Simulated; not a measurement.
# CoNaCs2F6, r2SCAN +U: a self-consistent calculation at fixed positions

Program: an electronic-structure code (development build), plane waves with its own PAW datasets. The cell is a known structure type with other elements put in, at an estimated volume. It was generated, and needn't be a real material.

## Input

Lengths are in Å, energies in eV and positions fractional. Keys for the starting density, mixing and convergence are left out.

```yaml
crystal:
  lattice:
    - [0.0, 4.19180991, 4.19180991]
    - [4.19180991, 0.0, 4.19180991]
    - [4.19180991, 4.19180991, 0.0]
  atoms:
    - { symbol: Co, position: [0.0, 0.0, 0.0], spin: 4.0 }
    - { symbol: Na, position: [0.5, 0.5, 0.5] }
    - { symbol: Cs, position: [0.25, 0.25, 0.25] }
    - { symbol: Cs, position: [0.75, 0.75, 0.75] }
    - { symbol: F, position: [0.775537304, 0.224462696, 0.224462696] }
    - { symbol: F, position: [0.224462696, 0.775537304, 0.775537304] }
    - { symbol: F, position: [0.224462696, 0.775537304, 0.224462696] }
    - { symbol: F, position: [0.775537304, 0.224462696, 0.775537304] }
    - { symbol: F, position: [0.224462696, 0.224462696, 0.775537304] }
    - { symbol: F, position: [0.775537304, 0.775537304, 0.224462696] }
kpoints:
  mp_grid: { grid: [4, 4, 4], shift: [0.0, 0.0, 0.0] }
magnetization:
  spin_polarized: true
scf:
  occupations: { method: gaussian, width: 0.0634 }
hamiltonian:
  pseudopotentials: { kind: paw }
  xc: r2scan
  hubbard:
    projectors: all-electron-ortho-atomic
    sites: [{ species: Co, l: d, u_eff: 3.58 }]
basis:
  ecutwfc: 500
```

## Result

- Free energy: -22859.2847 eV per cell, -2285.9285 eV per atom (its zero depends on the PAW datasets)
- Energy extrapolated to zero smearing: -22859.2847 eV per cell
- Valence electrons: 86
- k-points at the start of the run: 36 (the crystal's symmetry wasn't imposed)
- Spin: collinear
- Total spin moment of the cell: about 4.0 μB

Electrons near each atom are the smooth valence density's integral over a sphere (radii in Å: Co 1.39, Na 1.40, Cs 1.40, F 0.96). The spheres may overlap, only waves up to 11 Å⁻¹ are summed, and the values aren't ionic charges. The spin moments are the program's own, from other spheres that don't overlap.

| Atom | Electrons | Spin moment, μB |
|---|---|---|
| Co 1 | 17.45 | 3.17 |
| Na 2 | 8.39 | 0.00 |
| Cs 3 | 6.72 | 0.00 |
| Cs 4 | 6.72 | 0.00 |
| F 5 | 6.78 | 0.09 |
| F 6 | 6.78 | 0.09 |
| F 7 | 6.77 | 0.10 |
| F 8 | 6.77 | 0.10 |
| F 9 | 6.77 | 0.10 |
| F 10 | 6.77 | 0.10 |

Eigenvalues of the Hubbard occupation matrices (spin up; spin down):

- Co 1 3d: 0.99 0.99 1.00 1.00 1.00; 0.10 0.11 0.23 0.26 1.00

Long-wave Fourier components of the smooth valence density, as the integral over the cell of the density times exp(-iG·r), in electrons:

| h k l | d, Å | Re | Im |
|---|---|---|---|
| 0 0 1 | 4.840 | 13.0 | 0.00 |
| 0 1 0 | 4.840 | 13.0 | 0.00 |
| 1 0 0 | 4.840 | 13.0 | 0.00 |
| 1 1 1 | 4.840 | 13.0 | 0.00 |
| 0 1 1 | 4.192 | 24.5 | 0.00 |
| 1 0 1 | 4.192 | 24.6 | 0.00 |
| 1 1 0 | 4.192 | 24.6 | 0.00 |
| 1 2 1 | 2.964 | 14.7 | 0.00 |
| 2 1 1 | 2.964 | 14.8 | 0.00 |
| 0 1 -1 | 2.964 | 14.7 | 0.00 |
| 1 0 -1 | 2.964 | 14.7 | 0.00 |
| 1 1 2 | 2.964 | 14.7 | 0.00 |
| 1 -1 0 | 2.964 | 14.7 | 0.00 |
| 0 1 2 | 2.528 | 3.48 | 0.00 |

This state isn't known to be the ground state.
